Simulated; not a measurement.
# Se2TlNi2, LDA with spin-orbit coupling: a self-consistent calculation at fixed positions

Program: an electronic-structure code (development build), plane waves with its own PAW datasets. The cell is strained, with displaced atoms. It was generated, and needn't be a real material.

## Input

Lengths are in Å, energies in eV and positions fractional. Keys for the starting density, mixing and convergence are left out.

```yaml
crystal:
  lattice:
    - [-0.027105, 3.796185, 0.109398]
    - [3.691613, -0.027105, -0.095513]
    - [1.997008, 1.695837, -6.576298]
  atoms:
    - { symbol: Se, position: [0.331809, 0.362942, 0.257453] }
    - { symbol: Se, position: [0.632897, 0.593224, 0.728242] }
    - { symbol: Tl, position: [9.4e-05, 0.011399, 0.995544] }
    - { symbol: Ni, position: [0.762452, 0.275449, 0.537822], spin: 2, spin_axis: [0.2821, 0.23956, -0.92899] }
    - { symbol: Ni, position: [0.319288, 0.729291, 0.48615], spin: 2, spin_axis: [0.2821, 0.23956, -0.92899] }
kpoints:
  mp_grid: { grid: [5, 5, 3], shift: [0.5, 0.0, 0.5] }
magnetization:
  noncollinear: true
  spin_orbit: true
scf:
  occupations: { method: fermi_dirac }
hamiltonian:
  pseudopotentials: { kind: paw_fr }
  xc: lda
basis:
  ecutwfc: 420
```

## Result

- Free energy: -33495.1787 eV per cell, -6699.0357 eV per atom (its zero depends on the PAW datasets)
- Energy extrapolated to zero smearing: -33495.0993 eV per cell
- Valence electrons: 81
- k-points at the start of the run: 75
- Spin: spinor wavefunctions, with every site's spin moment under 0.01 μB

Electrons near each atom are the smooth valence density's integral over a sphere (radii in Å: Se 1.40, Tl 1.40, Ni 1.38). The spheres may overlap, only waves up to 11 Å⁻¹ are summed, and the values aren't ionic charges.

| Atom | Electrons |
|---|---|
| Se 1 | 15.05 |
| Se 2 | 15.49 |
| Tl 3 | 11.25 |
| Ni 4 | 18.03 |
| Ni 5 | 17.85 |

Long-wave Fourier components of the smooth valence density, as the integral over the cell of the density times exp(-iG·r), in electrons:

| h k l | d, Å | Re | Im |
|---|---|---|---|
| 0 0 1 | 6.569 | -24.7 | 2.68 |
| 1 0 0 | 3.699 | -10.9 | -0.23 |
| 0 1 1 | 3.598 | 3.08 | -3.72 |
| 1 0 1 | 3.589 | -9.27 | -2.73 |
| 0 1 0 | 3.505 | -13.9 | -2.96 |
| 0 0 2 | 3.284 | 11.6 | -5.67 |
| 1 0 -1 | 2.951 | 34.1 | -0.60 |
| 0 1 2 | 2.893 | 12.3 | 6.05 |
| 1 0 2 | 2.789 | 24.5 | 1.81 |
| 0 1 -1 | 2.753 | 20.6 | 0.74 |
| 1 -1 0 | 2.660 | 1.97 | 5.69 |
| 1 1 1 | 2.627 | 1.20 | 14.1 |
| 1 -1 -1 | 2.534 | 21.3 | -2.95 |
| 1 1 0 | 2.442 | 26.9 | -7.40 |

This state isn't known to be the ground state.
